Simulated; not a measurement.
# Sn2Li2Pd4, PBEsol: a self-consistent calculation at fixed positions

Program: an electronic-structure code (development build), plane waves with its own PAW datasets. The cell is strained, with displaced atoms. It was generated, and needn't be a real material.

## Input

Lengths are in Å, energies in eV and positions fractional. Keys for the starting density, mixing and convergence are left out.

```yaml
crystal:
  lattice:
    - [-3.133233, -0.041648, 3.143203]
    - [3.11681, -0.091574, 3.126779]
    - [-0.049926, 6.074901, -0.133222]
  atoms:
    - { symbol: Sn, position: [0.986127, 0.023768, 0.977087] }
    - { symbol: Sn, position: [0.536596, 0.501497, 0.524869] }
    - { symbol: Li, position: [0.971173, 0.966484, 0.502775] }
    - { symbol: Li, position: [0.530334, 0.517513, 0.934021] }
    - { symbol: Pd, position: [0.041155, 0.539908, 0.26691] }
    - { symbol: Pd, position: [0.513742, 0.021885, 0.765064] }
    - { symbol: Pd, position: [0.988962, 0.459488, 0.732009] }
    - { symbol: Pd, position: [0.521879, 0.006659, 0.186753] }
kpoints:
  mp_grid: { grid: [4, 4, 3], shift: [0.0, 0.5, 0.0] }
magnetization:
  spin_polarized: false
scf:
  occupations: { method: fermi_dirac }
  lower_state_search: "off"
hamiltonian:
  pseudopotentials: { kind: paw }
  xc: pbesol
basis:
  ecutwfc: 420
```

## Result

- Free energy: -39935.3124 eV per cell, -4991.9140 eV per atom (its zero depends on the PAW datasets)
- Energy extrapolated to zero smearing: -39935.2566 eV per cell
- Valence electrons: 106
- k-points at the start of the run: 24
- Spin: not polarised

Electrons near each atom are the smooth valence density's integral over a sphere (radii in Å: Sn 1.40, Li 1.40, Pd 1.40). The spheres may overlap, only waves up to 11 Å⁻¹ are summed, and the values aren't ionic charges.

| Atom | Electrons |
|---|---|
| Sn 1 | 12.71 |
| Sn 2 | 12.61 |
| Li 3 | 3.21 |
| Li 4 | 3.45 |
| Pd 5 | 17.31 |
| Pd 6 | 17.67 |
| Pd 7 | 17.67 |
| Pd 8 | 17.44 |

Long-wave Fourier components of the smooth valence density, as its integral over the cell times exp(-iG·r), in electrons:

| h k l | d, Å | Re | Im |
|---|---|---|---|
| 0 0 1 | 6.070 | 4.04 | 5.80 |
| 1 0 0 | 4.438 | -0.10 | 4.77 |
| 0 1 0 | 4.412 | 0.60 | -3.40 |
| 0 1 -1 | 3.642 | 15.8 | -2.01 |
| 1 0 -1 | 3.615 | 9.51 | 1.29 |
| 1 0 1 | 3.550 | 0.68 | -1.75 |
| 0 1 1 | 3.500 | 31.0 | -2.08 |
| 1 1 0 | 3.133 | -25.3 | 4.50 |
| 1 -1 0 | 3.125 | -27.6 | 2.77 |
| 0 0 2 | 3.035 | -23.8 | -5.20 |
| 1 1 -1 | 2.834 | -11.8 | -0.53 |
| 1 -1 1 | 2.797 | -3.38 | 5.80 |
| 1 -1 -1 | 2.760 | -2.69 | 1.12 |
| 1 1 1 | 2.736 | 5.80 | 2.38 |

This state isn't known to be the ground state.
